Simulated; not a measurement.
# Sn2Au7Rb4, r2SCAN: a self-consistent calculation at fixed positions

Program: an electronic-structure code (development build), plane waves with its own PAW datasets. The cell is a crystal's, with a point defect. It was generated, and needn't be a real material.

## Input

Lengths are in Å, energies in eV and positions fractional. Keys for the starting density, mixing and convergence are left out.

```yaml
crystal:
  lattice:
    - [6.674108, -0.009902, -0.003968]
    - [-3.345629, 5.804041, -0.00146]
    - [-3.34557, 1.932311, 9.508612]
  atoms:
    - { symbol: Sn, position: [0.444274, 0.538542, 0.334014] }
    - { symbol: Au, position: [0.561429, 0.431794, 0.673834] }
    - { symbol: Rb, position: [0.777359, 0.239156, 0.403356] }
    - { symbol: Rb, position: [0.127069, 0.740699, 0.555665] }
    - { symbol: Au, position: [0.028425, 0.004862, 0.971379] }
    - { symbol: Sn, position: [0.813115, 0.200959, 0.797268] }
    - { symbol: Au, position: [0.751919, 0.822484, 0.763299] }
    - { symbol: Au, position: [0.158195, 0.222084, 0.766991] }
    - { symbol: Au, position: [0.238706, 0.860353, 0.212359] }
    - { symbol: Au, position: [0.815276, 0.787691, 0.235934] }
    - { symbol: Au, position: [0.221353, 0.209005, 0.250907] }
    - { symbol: Rb, position: [0.691288, 0.296784, 0.056529] }
    - { symbol: Rb, position: [0.350779, 0.686738, 0.949077] }
kpoints:
  mp_grid: { grid: [3, 3, 2], shift: [0.5, 0.0, 0.5] }
magnetization:
  spin_polarized: false
scf:
  occupations: { method: fermi_dirac }
  lower_state_search: "off"
hamiltonian:
  pseudopotentials: { kind: paw }
  xc: r2scan
basis:
  ecutwfc: 500
```

## Result

- Free energy: -117331.9722 eV per cell, -9025.5363 eV per atom (its zero depends on the PAW datasets)
- Energy extrapolated to zero smearing: -117331.8881 eV per cell
- Valence electrons: 197
- k-points at the start of the run: 9
- Spin: not polarised

Electrons near each atom are the smooth valence density's integral over a sphere (radii in Å: Sn 1.40, Au 1.40, Rb 1.40). The spheres may overlap, only waves up to 11 Å⁻¹ are summed, and the values aren't ionic charges.

| Atom | Electrons |
|---|---|
| Sn 1 | 12.67 |
| Au 2 | 17.90 |
| Rb 3 | 7.48 |
| Rb 4 | 7.47 |
| Au 5 | 18.42 |
| Sn 6 | 12.83 |
| Au 7 | 18.10 |
| Au 8 | 18.34 |
| Au 9 | 18.01 |
| Au 10 | 17.98 |
| Au 11 | 18.21 |
| Rb 12 | 7.49 |
| Rb 13 | 7.49 |

Long-wave Fourier components of the smooth valence density, as its integral over the cell times exp(-iG·r), in electrons:

| h k l | d, Å | Re | Im |
|---|---|---|---|
| 0 0 1 | 9.508 | 16.8 | 0.69 |
| 0 1 0 | 5.684 | 17.6 | -4.56 |
| 1 -1 -1 | 5.677 | 26.6 | -2.72 |
| 1 0 0 | 5.660 | 13.5 | -2.09 |
| 0 1 1 | 5.370 | 51.0 | -4.86 |
| 1 -1 0 | 5.366 | 57.7 | -3.40 |
| 1 0 -1 | 5.358 | 48.5 | -5.37 |
| 0 0 2 | 4.754 | -67.4 | 6.15 |
| 0 1 -1 | 4.502 | 5.92 | 6.55 |
| 1 -1 -2 | 4.497 | -14.2 | -11.2 |
| 1 0 1 | 4.485 | -8.23 | -1.11 |
| 0 1 2 | 4.064 | 5.72 | 9.77 |
| 1 -1 1 | 4.064 | -11.7 | 10.9 |
| 1 0 -2 | 4.062 | 7.08 | -8.66 |

This state isn't known to be the ground state.
